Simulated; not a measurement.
# Sc2O4Cu2, r2SCAN: a self-consistent calculation at fixed positions

Program: an electronic-structure code (development build), plane waves with its own PAW datasets. The cell matches entry 1539824 of the Crystallography Open Database, at 0.990 times its volume per atom.

## Input

Lengths are in Å, energies in eV and positions fractional. Keys for the starting density, mixing and convergence are left out.

```yaml
crystal:
  lattice:
    - [1.60237883, -0.92513894, 11.35459943]
    - [-1.60237883, 0.92512897, 5.67729971]
    - [1.60237883, 2.77539688, 0.0]
  atoms:
    - { symbol: Sc, position: [0.0, 0.5, 0.5] }
    - { symbol: Sc, position: [0.5, 0.5, 0.0] }
    - { symbol: O, position: [0.1052, 0.1052, 0.0] }
    - { symbol: O, position: [0.6052, 0.1052, 0.5] }
    - { symbol: O, position: [0.3948, 0.8948, 0.5] }
    - { symbol: O, position: [0.8948, 0.8948, 0.0] }
    - { symbol: Cu, position: [0.0, 0.0, 0.0] }
    - { symbol: Cu, position: [0.5, 0.0, 0.5] }
kpoints:
  mp_grid: { grid: [4, 7, 6], shift: [0.0, 0.0, 0.5] }
magnetization:
  spin_polarized: false
scf:
  occupations: { method: fermi_dirac }
hamiltonian:
  pseudopotentials: { kind: paw }
  xc: r2scan
basis:
  ecutwfc: 500
```

## Result

- Free energy: -19828.3123 eV per cell, -2478.5390 eV per atom (its zero depends on the PAW datasets)
- Energy extrapolated to zero smearing: -19828.3123 eV per cell
- Valence electrons: 84
- k-points at the start of the run: 45
- Spin: not polarised

Electrons near each atom are the smooth valence density's integral over a sphere (radii in Å: Sc 1.40, O 0.95, Cu 1.40). The spheres may overlap, only waves up to 11 Å⁻¹ are summed, and the values aren't ionic charges.

| Atom | Electrons |
|---|---|
| Sc 1 | 9.89 |
| Sc 2 | 9.89 |
| O 3 | 5.82 |
| O 4 | 5.82 |
| O 5 | 5.82 |
| O 6 | 5.82 |
| Cu 7 | 19.22 |
| Cu 8 | 19.22 |

Long-wave Fourier components of the smooth valence density, as its integral over the cell times exp(-iG·r), in electrons:

| h k l | d, Å | Re | Im |
|---|---|---|---|
| 2 1 0 | 5.677 | 7.87 | 0.00 |
| 4 2 0 | 2.839 | 28.7 | 0.00 |
| 0 1 0 | 2.739 | 29.7 | 0.00 |
| 1 0 1 | 2.739 | 29.7 | 0.00 |
| 1 0 -1 | 2.739 | 29.7 | 0.00 |
| 2 0 0 | 2.639 | 42.5 | 0.00 |
| 1 1 -1 | 2.639 | 42.5 | 0.00 |
| 1 1 1 | 2.639 | 42.5 | 0.00 |
| 2 2 0 | 2.325 | 22.3 | 0.00 |
| 3 1 -1 | 2.325 | 22.3 | 0.00 |
| 3 1 1 | 2.325 | 22.3 | 0.00 |
| 4 1 0 | 2.152 | 1.84 | 0.00 |
| 3 2 -1 | 2.152 | 1.84 | 0.00 |
| 3 2 1 | 2.152 | 1.84 | 0.00 |

This state isn't known to be the ground state.
